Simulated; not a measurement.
# Rb4Zr2, r2SCAN: a self-consistent calculation at fixed positions

Program: an electronic-structure code (development build), plane waves with its own PAW datasets. The cell is a known structure type with other elements put in, at an estimated volume. It was generated, and needn't be a real material.

## Input

Lengths are in Å, energies in eV and positions fractional. Keys for the starting density, mixing and convergence are left out.

```yaml
crystal:
  lattice:
    - [3.454869, 5.977971, 0.0]
    - [3.454869, -5.977971, 0.0]
    - [0.0, 0.0, -7.286633]
  atoms:
    - { symbol: Rb, position: [0.6667, 0.3333, 0.75] }
    - { symbol: Rb, position: [0.3333, 0.6667, 0.25] }
    - { symbol: Zr, position: [0.3333, 0.6667, 0.75] }
    - { symbol: Zr, position: [0.6667, 0.3333, 0.25] }
    - { symbol: Rb, position: [0.0, 0.0, 0.0] }
    - { symbol: Rb, position: [0.0, 0.0, 0.5] }
kpoints:
  mp_grid: { grid: [3, 3, 3], shift: [0.5, 0.5, 0.5] }
magnetization:
  spin_polarized: false
scf:
  occupations: { method: fermi_dirac, width: 0.1133 }
  lower_state_search: "off"
hamiltonian:
  pseudopotentials: { kind: paw }
  xc: r2scan
basis:
  ecutwfc: 500
```

## Result

- Free energy: -21492.6930 eV per cell, -3582.1155 eV per atom (its zero depends on the PAW datasets)
- Energy extrapolated to zero smearing: -21492.3856 eV per cell
- Valence electrons: 60
- k-points at the start of the run: 8
- Spin: not polarised

Electrons near each atom are the smooth valence density's integral over a sphere (radii in Å: Rb 1.40, Zr 1.40). The spheres may overlap, only waves up to 11 Å⁻¹ are summed, and the values aren't ionic charges.

| Atom | Electrons |
|---|---|
| Rb 1 | 7.48 |
| Rb 2 | 7.48 |
| Zr 3 | 9.74 |
| Zr 4 | 9.74 |
| Rb 5 | 7.46 |
| Rb 6 | 7.46 |

Long-wave Fourier components of the smooth valence density, as its integral over the cell times exp(-iG·r), in electrons:

| h k l | d, Å | Re | Im |
|---|---|---|---|
| 0 1 0 | 5.982 | -2.77 | 0.00 |
| 1 0 0 | 5.982 | -2.77 | 0.00 |
| 1 -1 0 | 5.978 | -2.79 | 0.00 |
| 0 1 1 | 4.624 | -3.99 | 0.00 |
| 0 1 -1 | 4.624 | 3.99 | 0.00 |
| 1 0 1 | 4.624 | 3.99 | 0.00 |
| 1 0 -1 | 4.624 | -3.99 | 0.00 |
| 1 -1 1 | 4.622 | -3.99 | 0.00 |
| 1 -1 -1 | 4.622 | 3.99 | 0.00 |
| 0 0 2 | 3.643 | -13.6 | 0.00 |
| 1 1 0 | 3.455 | 32.7 | 0.00 |
| 1 -2 0 | 3.452 | 32.7 | 0.00 |
| 2 -1 0 | 3.452 | 32.7 | 0.00 |
| 0 1 2 | 3.112 | 19.1 | 0.00 |

This state isn't known to be the ground state.
